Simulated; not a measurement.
# F12Fe2Nb2, PBE +U: a self-consistent calculation at fixed positions

Program: an electronic-structure code (development build), plane waves with its own PAW datasets. The cell matches entry 1000243 of the Crystallography Open Database, at 1.024 times its volume per atom.

## Input

Lengths are in Å, energies in eV and positions fractional. Keys for the starting density, mixing and convergence are left out.

```yaml
crystal:
  lattice:
    - [0.0, 3.15450971, 9.45691629]
    - [5.46376445, 0.0, 0.0]
    - [0.0, -3.15450971, 4.72845814]
  atoms:
    - { symbol: F, position: [0.25705, 0.08835, 0.7457] }
    - { symbol: F, position: [0.75705, 0.58835, 0.7457] }
    - { symbol: F, position: [0.04555, 0.70015, 0.1687] }
    - { symbol: F, position: [0.54555, 0.20015, 0.1687] }
    - { symbol: F, position: [0.4572, 0.7115, 0.3454] }
    - { symbol: F, position: [0.9572, 0.2115, 0.3454] }
    - { symbol: F, position: [0.24295, 0.41165, 0.2543] }
    - { symbol: F, position: [0.74295, 0.91165, 0.2543] }
    - { symbol: F, position: [0.45445, 0.79985, 0.8313] }
    - { symbol: F, position: [0.95445, 0.29985, 0.8313] }
    - { symbol: F, position: [0.0428, 0.7885, 0.6546] }
    - { symbol: F, position: [0.5428, 0.2885, 0.6546] }
    - { symbol: Fe, position: [0.0, 0.0, 0.0] }
    - { symbol: Fe, position: [0.5, 0.5, 0.0] }
    - { symbol: Nb, position: [0.0, 0.5, 0.5] }
    - { symbol: Nb, position: [0.5, 0.0, 0.5] }
  symmetry: { detect: false, time_reversal: true }
kpoints:
  mp_grid: { grid: [3, 4, 4], shift: [0.0, 0.0, 0.0] }
magnetization:
  spin_polarized: true
scf:
  occupations: { method: gaussian, width: 0.0259 }
  lower_state_search: "off"
hamiltonian:
  pseudopotentials: { kind: paw }
  xc: pbe
  hubbard: { projectors: atomic, sites: [{ species: Fe, l: d, u_eff: 3.29 }] }
basis:
  ecutwfc: 420
```

## Result

- Free energy: -27772.4614 eV per cell, -1735.7788 eV per atom (its zero depends on the PAW datasets)
- Energy extrapolated to zero smearing: -27772.4608 eV per cell
- Valence electrons: 142
- k-points at the start of the run: 26
- Spin: collinear
- Total spin moment of the cell: about 6.0 μB

Electrons near each atom are the smooth valence density's integral over a sphere (radii in Å: F 0.96, Fe 1.40, Nb 1.40). The spheres may overlap, only waves up to 11 Å⁻¹ are summed, and the values aren't ionic charges. The spin moments are the program's own, from other spheres that don't overlap.

| Atom | Electrons | Spin moment, μB |
|---|---|---|
| F 1 | 6.74 | 0.01 |
| F 2 | 6.74 | 0.01 |
| F 3 | 6.74 | 0.01 |
| F 4 | 6.74 | 0.01 |
| F 5 | 6.75 | 0.00 |
| F 6 | 6.75 | 0.00 |
| F 7 | 6.74 | 0.01 |
| F 8 | 6.74 | 0.01 |
| F 9 | 6.74 | 0.01 |
| F 10 | 6.74 | 0.01 |
| F 11 | 6.75 | 0.00 |
| F 12 | 6.75 | 0.00 |
| Fe 13 | 15.22 | 3.43 |
| Fe 14 | 15.22 | 3.43 |
| Nb 15 | 11.86 | -0.44 |
| Nb 16 | 11.86 | -0.44 |

Long-wave Fourier components of the smooth valence density, as its integral over the cell times exp(-iG·r), in electrons:

| h k l | d, Å | Re | Im |
|---|---|---|---|
| 2 0 1 | 4.729 | 3.43 | 0.00 |
| 0 0 1 | 4.489 | 5.76 | 0.00 |
| 1 1 0 | 4.489 | 5.78 | 0.00 |
| 1 -1 0 | 4.489 | 5.66 | 0.00 |
| 2 0 0 | 3.936 | 59.1 | 0.00 |
| 1 1 1 | 3.936 | 59.1 | 0.00 |
| 1 -1 1 | 3.936 | 59.1 | 0.00 |
| 2 0 2 | 2.838 | 19.8 | 0.00 |
| 3 1 1 | 2.838 | 19.8 | 0.00 |
| 3 -1 1 | 2.838 | 19.9 | 0.00 |
| 1 1 -1 | 2.732 | 7.24 | 0.00 |
| 1 -1 -1 | 2.732 | 7.39 | 0.00 |
| 0 2 0 | 2.732 | 7.45 | 0.00 |
| 4 0 1 | 2.433 | 9.71 | 0.00 |

This state isn't known to be the ground state.
